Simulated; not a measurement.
# Cl6Rb2NaEr, PBE: a self-consistent calculation at fixed positions

Program: an electronic-structure code (development build), plane waves with its own PAW datasets. The cell is a known structure type with other elements put in, then strained and with its atoms displaced. It was generated, and needn't be a real material.

## Input

Lengths are in Å, energies in eV and positions fractional. Keys for the starting density, mixing and convergence are left out.

```yaml
crystal:
  lattice:
    - [-0.019349, 5.412137, 5.522138]
    - [5.462698, -0.002393, 5.505183]
    - [5.346517, 5.279, 0.113788]
  atoms:
    - { symbol: Cl, position: [0.7484, 0.249624, 0.247207] }
    - { symbol: Cl, position: [0.248878, 0.754881, 0.250519] }
    - { symbol: Cl, position: [0.246988, 0.75302, 0.746716] }
    - { symbol: Cl, position: [0.753963, 0.245659, 0.751225] }
    - { symbol: Cl, position: [0.243031, 0.248278, 0.747522] }
    - { symbol: Cl, position: [0.744961, 0.751632, 0.253676] }
    - { symbol: Rb, position: [0.255898, 0.241045, 0.251374] }
    - { symbol: Rb, position: [0.760874, 0.743284, 0.747659] }
    - { symbol: Na, position: [0.496694, 0.506065, 0.502129] }
    - { symbol: Er, position: [0.996052, 0.0035, 0.001675] }
kpoints:
  mp_grid: { grid: [3, 3, 3], shift: [0.5, 0.0, 0.0] }
magnetization:
  spin_polarized: false
scf:
  occupations: { method: fermi_dirac }
  lower_state_search: "off"
hamiltonian:
  pseudopotentials: { kind: paw }
  xc: pbe
basis:
  ecutwfc: 420
```

## Result

- Free energy: -26603.9348 eV per cell, -2660.3935 eV per atom (its zero depends on the PAW datasets)
- Energy extrapolated to zero smearing: -26603.5837 eV per cell
- Valence electrons: 91
- k-points at the start of the run: 14
- Spin: not polarised

Electrons near each atom are the smooth valence density's integral over a sphere (radii in Å: Cl 1.28, Rb 1.40, Na 1.40, Er 1.40). The spheres may overlap, only waves up to 11 Å⁻¹ are summed, and the values aren't ionic charges.

| Atom | Electrons |
|---|---|
| Cl 1 | 6.22 |
| Cl 2 | 6.22 |
| Cl 3 | 6.21 |
| Cl 4 | 6.23 |
| Cl 5 | 6.21 |
| Cl 6 | 6.21 |
| Rb 7 | 7.42 |
| Rb 8 | 7.42 |
| Na 9 | 8.32 |
| Er 10 | 19.83 |

Long-wave Fourier components of the smooth valence density, as its integral over the cell times exp(-iG·r), in electrons:

| h k l | d, Å | Re | Im |
|---|---|---|---|
| 1 0 0 | 6.307 | 11.8 | 0.29 |
| 0 1 0 | 6.280 | 12.0 | -0.10 |
| 1 1 1 | 6.275 | 11.5 | 0.13 |
| 0 0 1 | 6.102 | 10.8 | -0.09 |
| 1 1 0 | 5.455 | 24.7 | -0.54 |
| 0 1 1 | 5.412 | 24.7 | -1.97 |
| 1 0 1 | 5.344 | 24.6 | 1.94 |
| 1 2 1 | 3.878 | 25.1 | -1.13 |
| 2 1 1 | 3.865 | 25.1 | -0.44 |
| 1 -1 0 | 3.852 | 25.0 | 0.32 |
| 1 0 -1 | 3.807 | 24.9 | -0.14 |
| 0 1 -1 | 3.772 | 24.8 | -0.21 |
| 1 1 2 | 3.755 | 24.8 | -0.52 |
| 2 2 1 | 3.312 | 8.21 | 0.23 |

This state isn't known to be the ground state.
